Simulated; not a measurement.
# S8Zn2Ge4, PBE: a self-consistent calculation at fixed positions

Program: an electronic-structure code (development build), plane waves with its own PAW datasets. The cell is a slab in vacuum. It was generated, and needn't be a real material.

## Input

Lengths are in Å, energies in eV and positions fractional. Keys for the starting density, mixing and convergence are left out.

```yaml
crystal:
  lattice:
    - [23.971385, 0.0, 0.0]
    - [-0.238988, 3.627512, 0.0]
    - [0.0, 0.0, 14.93774]
  atoms:
    - { symbol: S, position: [0.240371, 0.949766, 0.044586] }
    - { symbol: S, position: [0.135004, 0.417437, 0.134457] }
    - { symbol: Zn, position: [0.529219, 0.144176, 0.170762] }
    - { symbol: S, position: [0.738524, 0.683415, 0.084699] }
    - { symbol: S, position: [0.636464, 0.210497, 0.176572] }
    - { symbol: S, position: [0.882994, 0.294127, 0.140875] }
    - { symbol: Ge, position: [0.341505, 0.006466, 0.034868] }
    - { symbol: Ge, position: [0.689051, 0.192929, 0.024435] }
    - { symbol: S, position: [0.498401, 0.03257, 0.03154] }
    - { symbol: Ge, position: [0.849653, 0.809556, 0.078565] }
    - { symbol: Ge, position: [0.187692, 0.927038, 0.190069] }
    - { symbol: S, position: [0.379827, 0.055654, 0.18929] }
    - { symbol: S, position: [0.002394, 0.862006, 0.067897] }
    - { symbol: Zn, position: [0.035004, 0.359856, 0.139822] }
kpoints:
  mp_grid: { grid: [1, 5, 1], shift: [0.5, 0.5, 0.0] }
magnetization:
  spin_polarized: false
scf:
  occupations: { method: fermi_dirac }
  lower_state_search: "off"
hamiltonian:
  pseudopotentials: { kind: paw }
  xc: pbe
basis:
  ecutwfc: 420
```

## Result

- Free energy: -31029.9070 eV per cell, -2216.4219 eV per atom (its zero depends on the PAW datasets)
- Energy extrapolated to zero smearing: -31029.6677 eV per cell
- Valence electrons: 128
- k-points at the start of the run: 3
- Spin: not polarised

Electrons near each atom are the smooth valence density's integral over a sphere (radii in Å: S 1.32, Zn 1.40, Ge 1.40). The spheres may overlap, only waves up to 11 Å⁻¹ are summed, and the values aren't ionic charges.

| Atom | Electrons |
|---|---|
| S 1 | 5.12 |
| S 2 | 5.32 |
| Zn 3 | 10.98 |
| S 4 | 5.29 |
| S 5 | 4.99 |
| S 6 | 5.40 |
| Ge 7 | 12.50 |
| Ge 8 | 12.75 |
| S 9 | 4.98 |
| Ge 10 | 12.97 |
| Ge 11 | 12.75 |
| S 12 | 4.94 |
| S 13 | 5.25 |
| Zn 14 | 11.35 |

Long-wave Fourier components of the smooth valence density, as its integral over the cell times exp(-iG·r), in electrons:

| h k l | d, Å | Re | Im |
|---|---|---|---|
| 1 0 0 | 23.919 | 0.65 | -1.02 |
| 0 0 1 | 14.938 | 91.0 | -71.1 |
| 1 0 1 | 12.670 | -5.71 | 0.17 |
| 1 0 -1 | 12.670 | 5.86 | 9.93 |
| 2 0 0 | 11.960 | -8.27 | -4.42 |
| 2 0 1 | 9.336 | -18.9 | 0.92 |
| 2 0 -1 | 9.336 | -0.82 | 5.64 |
| 3 0 0 | 7.973 | 0.37 | 0.33 |
| 0 0 2 | 7.469 | 20.4 | -80.7 |
| 1 0 2 | 7.129 | -3.23 | 2.96 |
| 1 0 -2 | 7.129 | -4.83 | 23.5 |
| 3 0 1 | 7.034 | 11.5 | 7.90 |
| 3 0 -1 | 7.034 | 4.37 | -13.4 |
| 2 0 2 | 6.335 | -17.6 | 13.8 |

This state isn't known to be the ground state.
